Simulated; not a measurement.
# Bi2Be2Br2S4, BLYP: a self-consistent calculation at fixed positions

Program: an electronic-structure code (development build), plane waves with its own PAW datasets. The cell is a known structure type with other elements put in, at an estimated volume. It was generated, and needn't be a real material.

## Input

Lengths are in Å, energies in eV and positions fractional. Keys for the starting density, mixing and convergence are left out.

```yaml
crystal:
  lattice:
    - [0.0, 3.821921, 0.0]
    - [6.181091, -1.910961, 0.0]
    - [0.170491, 0.0, -9.128343]
  atoms:
    - { symbol: Bi, position: [0.28313, 0.56626, 0.30409] }
    - { symbol: Bi, position: [0.71687, 0.43374, 0.69591] }
    - { symbol: Be, position: [0.0, 0.0, 0.5] }
    - { symbol: Be, position: [0.0, 0.0, 0.0] }
    - { symbol: Br, position: [0.63792, 0.27584, 0.0724] }
    - { symbol: Br, position: [0.36208, 0.72416, 0.9276] }
    - { symbol: S, position: [0.9196, 0.8392, 0.2559] }
    - { symbol: S, position: [0.0804, 0.1608, 0.7441] }
    - { symbol: S, position: [0.3567, 0.7134, 0.5534] }
    - { symbol: S, position: [0.6433, 0.2866, 0.4466] }
kpoints:
  mp_grid: { grid: [5, 3, 2], shift: [0.5, 0.5, 0.0] }
magnetization:
  spin_polarized: false
scf:
  occupations: { method: fermi_dirac }
  lower_state_search: "off"
hamiltonian:
  pseudopotentials: { kind: paw }
  xc: blyp
basis:
  ecutwfc: 420
```

## Result

- Free energy: -34255.4988 eV per cell, -3425.5499 eV per atom (its zero depends on the PAW datasets)
- Energy extrapolated to zero smearing: -34255.4988 eV per cell
- Valence electrons: 72
- k-points at the start of the run: 16
- Spin: not polarised

Electrons near each atom are the smooth valence density's integral over a sphere (radii in Å: Bi 1.40, Be 1.31, Br 1.40, S 1.32). The spheres may overlap, only waves up to 11 Å⁻¹ are summed, and the values aren't ionic charges.

| Atom | Electrons |
|---|---|
| Bi 1 | 12.83 |
| Bi 2 | 12.83 |
| Be 3 | 1.26 |
| Be 4 | 1.21 |
| Br 5 | 6.08 |
| Br 6 | 6.08 |
| S 7 | 5.39 |
| S 8 | 5.39 |
| S 9 | 5.41 |
| S 10 | 5.41 |

Long-wave Fourier components of the smooth valence density, as its integral over the cell times exp(-iG·r), in electrons:

| h k l | d, Å | Re | Im |
|---|---|---|---|
| 0 0 1 | 9.128 | -8.49 | 0.00 |
| 0 1 0 | 6.180 | -18.9 | 0.00 |
| 0 1 1 | 5.162 | 16.4 | 0.00 |
| 0 1 -1 | 5.074 | -1.77 | 0.00 |
| 0 0 2 | 4.564 | -10.8 | 0.00 |
| 0 1 2 | 3.705 | 1.92 | 0.00 |
| 1 0 0 | 3.651 | -5.83 | 0.00 |
| 1 -1 0 | 3.651 | -5.82 | 0.00 |
| 0 1 -2 | 3.639 | 15.9 | 0.00 |
| 1 0 1 | 3.397 | -8.60 | 0.00 |
| 1 -1 -1 | 3.397 | -8.60 | 0.00 |
| 1 -1 1 | 3.384 | 9.81 | 0.00 |
| 1 0 -1 | 3.384 | 9.81 | 0.00 |
| 0 2 0 | 3.090 | -1.45 | 0.00 |

This state isn't known to be the ground state.
